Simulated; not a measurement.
# Yb4Mg2S8, PBE: a self-consistent calculation at fixed positions

Program: an electronic-structure code (development build), plane waves with its own PAW datasets. The cell matches entry 1536470 of the Crystallography Open Database, at 0.974 times its volume per atom.

## Input

Lengths are in Å, energies in eV and positions fractional. Keys for the starting density, mixing and convergence are left out.

```yaml
crystal:
  lattice:
    - [0.0, 5.430226, 5.430226]
    - [5.430226, 0.0, 5.430226]
    - [5.430226, 5.430226, 0.0]
  atoms:
    - { symbol: Yb, position: [0.625, 0.625, 0.625] }
    - { symbol: Yb, position: [0.125, 0.625, 0.625] }
    - { symbol: Yb, position: [0.625, 0.625, 0.125] }
    - { symbol: Yb, position: [0.625, 0.125, 0.625] }
    - { symbol: Mg, position: [0.0, 0.0, 0.0] }
    - { symbol: Mg, position: [0.25, 0.25, 0.25] }
    - { symbol: S, position: [0.377, 0.377, 0.377] }
    - { symbol: S, position: [0.381, 0.873, 0.873] }
    - { symbol: S, position: [0.377, 0.377, 0.869] }
    - { symbol: S, position: [0.873, 0.381, 0.873] }
    - { symbol: S, position: [0.869, 0.377, 0.377] }
    - { symbol: S, position: [0.873, 0.873, 0.873] }
    - { symbol: S, position: [0.377, 0.869, 0.377] }
    - { symbol: S, position: [0.873, 0.873, 0.381] }
kpoints:
  mp_grid: { grid: [3, 3, 3], shift: [0.0, 0.0, 0.0] }
magnetization:
  spin_polarized: false
scf:
  occupations: { method: fermi_dirac, width: 0.0155 }
  lower_state_search: "off"
hamiltonian:
  pseudopotentials: { kind: paw }
  xc: pbe
basis:
  ecutwfc: 420
```

## Result

- Free energy: -66265.9661 eV per cell, -4733.2833 eV per atom (its zero depends on the PAW datasets)
- Energy extrapolated to zero smearing: -66265.9591 eV per cell
- Valence electrons: 164
- k-points at the start of the run: 4
- Spin: not polarised

Electrons near each atom are the smooth valence density's integral over a sphere (radii in Å: Yb 1.40, Mg 1.40, S 1.32). The spheres may overlap, only waves up to 11 Å⁻¹ are summed, and the values aren't ionic charges.

| Atom | Electrons |
|---|---|
| Yb 1 | 22.07 |
| Yb 2 | 22.07 |
| Yb 3 | 22.07 |
| Yb 4 | 22.07 |
| Mg 5 | 9.19 |
| Mg 6 | 9.19 |
| S 7 | 5.42 |
| S 8 | 5.42 |
| S 9 | 5.42 |
| S 10 | 5.42 |
| S 11 | 5.42 |
| S 12 | 5.42 |
| S 13 | 5.42 |
| S 14 | 5.42 |

Long-wave Fourier components of the smooth valence density, as its integral over the cell times exp(-iG·r), in electrons:

| h k l | d, Å | Re | Im |
|---|---|---|---|
| 0 0 1 | 6.270 | -22.0 | 22.0 |
| 0 1 0 | 6.270 | -22.0 | 22.0 |
| 1 0 0 | 6.270 | -22.0 | 22.0 |
| 1 1 1 | 6.270 | -22.0 | -22.0 |
| 0 1 -1 | 3.840 | 15.5 | 0.00 |
| 1 0 -1 | 3.840 | 15.5 | 0.00 |
| 1 1 2 | 3.840 | 15.5 | 0.00 |
| 1 2 1 | 3.840 | 15.5 | 0.00 |
| 1 -1 0 | 3.840 | 15.5 | 0.00 |
| 2 1 1 | 3.840 | 15.5 | 0.00 |
| 0 1 2 | 3.275 | 31.5 | 31.5 |
| 0 2 1 | 3.275 | 31.5 | 31.5 |
| 1 0 2 | 3.275 | 31.5 | 31.5 |
| 1 1 -1 | 3.275 | 31.5 | -31.5 |

This state isn't known to be the ground state.
